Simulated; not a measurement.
# Pr2Fe2Sn6, r2SCAN: a self-consistent calculation at fixed positions

Program: an electronic-structure code (development build), plane waves with its own PAW datasets. The cell is a known structure type with other elements put in, at an estimated volume. It was generated, and needn't be a real material.

## Input

Lengths are in Å, energies in eV and positions fractional. Keys for the starting density, mixing and convergence are left out.

```yaml
crystal:
  lattice:
    - [4.053049, 0.0, 0.0]
    - [2.026525, -6.19266, 0.0]
    - [0.0, 0.0, -9.279499]
  atoms:
    - { symbol: Pr, position: [0.7554, 0.4892, 0.75] }
    - { symbol: Pr, position: [0.2446, 0.5108, 0.25] }
    - { symbol: Fe, position: [0.0, 0.0, 0.0] }
    - { symbol: Fe, position: [0.0, 0.0, 0.5] }
    - { symbol: Sn, position: [0.35825, 0.2835, 0.94272] }
    - { symbol: Sn, position: [0.64175, 0.7165, 0.44272] }
    - { symbol: Sn, position: [0.64175, 0.7165, 0.05728] }
    - { symbol: Sn, position: [0.35825, 0.2835, 0.55728] }
    - { symbol: Sn, position: [0.08297, 0.83406, 0.75] }
    - { symbol: Sn, position: [0.91703, 0.16594, 0.25] }
kpoints:
  mp_grid: { grid: [5, 3, 2], shift: [0.5, 0.5, 0.0] }
magnetization:
  spin_polarized: false
scf:
  occupations: { method: fermi_dirac, width: 0.0715 }
  lower_state_search: standard
hamiltonian:
  pseudopotentials: { kind: paw }
  xc: r2scan
basis:
  ecutwfc: 500
```

## Result

- Free energy: -59095.4817 eV per cell, -5909.5482 eV per atom (its zero depends on the PAW datasets)
- Energy extrapolated to zero smearing: -59095.2896 eV per cell
- Valence electrons: 142
- k-points at the start of the run: 16
- Spin: not polarised

Electrons near each atom are the smooth valence density's integral over a sphere (radii in Å: Pr 1.40, Fe 1.40, Sn 1.40). The spheres may overlap, only waves up to 11 Å⁻¹ are summed, and the values aren't ionic charges.

| Atom | Electrons |
|---|---|
| Pr 1 | 10.64 |
| Pr 2 | 10.64 |
| Fe 3 | 15.65 |
| Fe 4 | 15.65 |
| Sn 5 | 12.33 |
| Sn 6 | 12.33 |
| Sn 7 | 12.33 |
| Sn 8 | 12.33 |
| Sn 9 | 12.39 |
| Sn 10 | 12.39 |

Long-wave Fourier components of the smooth valence density, as its integral over the cell times exp(-iG·r), in electrons:

| h k l | d, Å | Re | Im |
|---|---|---|---|
| 0 1 0 | 6.193 | 10.8 | 0.00 |
| 0 1 1 | 5.151 | -2.58 | 0.00 |
| 0 1 -1 | 5.151 | 2.58 | 0.00 |
| 0 0 2 | 4.640 | 20.9 | 0.00 |
| 1 0 0 | 3.852 | 18.8 | 0.00 |
| 1 1 0 | 3.852 | 18.8 | 0.00 |
| 0 1 2 | 3.713 | 24.3 | 0.00 |
| 0 1 -2 | 3.713 | 24.3 | 0.00 |
| 1 0 1 | 3.558 | 5.84 | 0.00 |
| 1 0 -1 | 3.558 | -5.84 | 0.00 |
| 1 1 1 | 3.558 | -5.84 | 0.00 |
| 1 1 -1 | 3.558 | 5.84 | 0.00 |
| 0 2 0 | 3.096 | -3.89 | 0.00 |
| 1 0 2 | 2.964 | -6.76 | 0.00 |

This state isn't known to be the ground state.
